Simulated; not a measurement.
# Sm2O2Tl2, ωPBEh: a self-consistent calculation at fixed positions

Program: an electronic-structure code (development build), plane waves with its own PAW datasets. The cell is a known structure type with other elements put in, at an estimated volume. It was generated, and needn't be a real material.

## Input

Lengths are in Å, energies in eV and positions fractional. Keys for the starting density, mixing and convergence are left out.

```yaml
crystal:
  lattice:
    - [3.653452, 0.0, 0.0]
    - [0.0, 3.653452, 0.0]
    - [0.0, 0.0, 8.404861]
  atoms:
    - { symbol: Sm, position: [0.0, 0.5, 0.12], spin: 5.0 }
    - { symbol: Sm, position: [0.5, 0.0, 0.88], spin: -5.0 }
    - { symbol: O, position: [0.0, 0.0, 0.0] }
    - { symbol: O, position: [0.5, 0.5, 0.0] }
    - { symbol: Tl, position: [0.0, 0.5, 0.675] }
    - { symbol: Tl, position: [0.5, 0.0, 0.325] }
kpoints:
  mp_grid: { grid: [5, 5, 2], shift: [0, 0, 0] }
magnetization:
  spin_polarized: true
scf:
  occupations: { method: gaussian, width: 0.0419 }
hamiltonian:
  pseudopotentials: { kind: paw }
  xc: wpbeh
basis:
  ecutwfc: 420
```

## Result

- Free energy: -40489.7411 eV per cell, -6748.2902 eV per atom (its zero depends on the PAW datasets)
- Energy extrapolated to zero smearing: -40489.7406 eV per cell
- Valence electrons: 70
- k-points at the start of the run: 12
- Spin: collinear
- Total spin moment of the cell: about 0.0 μB

Electrons near each atom are the smooth valence density's integral over a sphere (radii in Å: Sm 1.40, O 0.95, Tl 1.40). The spheres may overlap, only waves up to 11 Å⁻¹ are summed, and the values aren't ionic charges. The spin moments are the program's own, from other spheres that don't overlap.

| Atom | Electrons | Spin moment, μB |
|---|---|---|
| Sm 1 | 14.33 | 4.79 |
| Sm 2 | 14.33 | -4.79 |
| O 3 | 6.01 | 0.00 |
| O 4 | 6.01 | 0.00 |
| Tl 5 | 11.35 | -0.01 |
| Tl 6 | 11.35 | 0.01 |

Long-wave Fourier components of the smooth valence density, as its integral over the cell times exp(-iG·r), in electrons:

| h k l | d, Å | Re | Im |
|---|---|---|---|
| 0 0 1 | 8.405 | 21.9 | 0.00 |
| 0 0 2 | 4.202 | 1.04 | 0.00 |
| 0 1 1 | 3.351 | 0.00 | -0.62 |
| 0 1 -1 | 3.351 | 0.00 | 0.62 |
| 1 0 1 | 3.351 | 0.00 | 0.61 |
| 1 0 -1 | 3.351 | 0.00 | -0.61 |
| 0 0 3 | 2.802 | 11.1 | 0.00 |
| 0 1 2 | 2.757 | 0.00 | 25.9 |
| 0 1 -2 | 2.757 | 0.00 | -25.9 |
| 1 0 2 | 2.757 | 0.02 | -25.9 |
| 1 0 -2 | 2.757 | -0.02 | 25.9 |
| 1 1 0 | 2.583 | -17.8 | -0.01 |
| 1 -1 0 | 2.583 | -17.8 | -0.01 |
| 1 1 1 | 2.469 | 2.52 | -0.01 |

This state isn't known to be the ground state. A hybrid can settle in a wrong state on a partly filled d or f shell, so these values are doubtful.
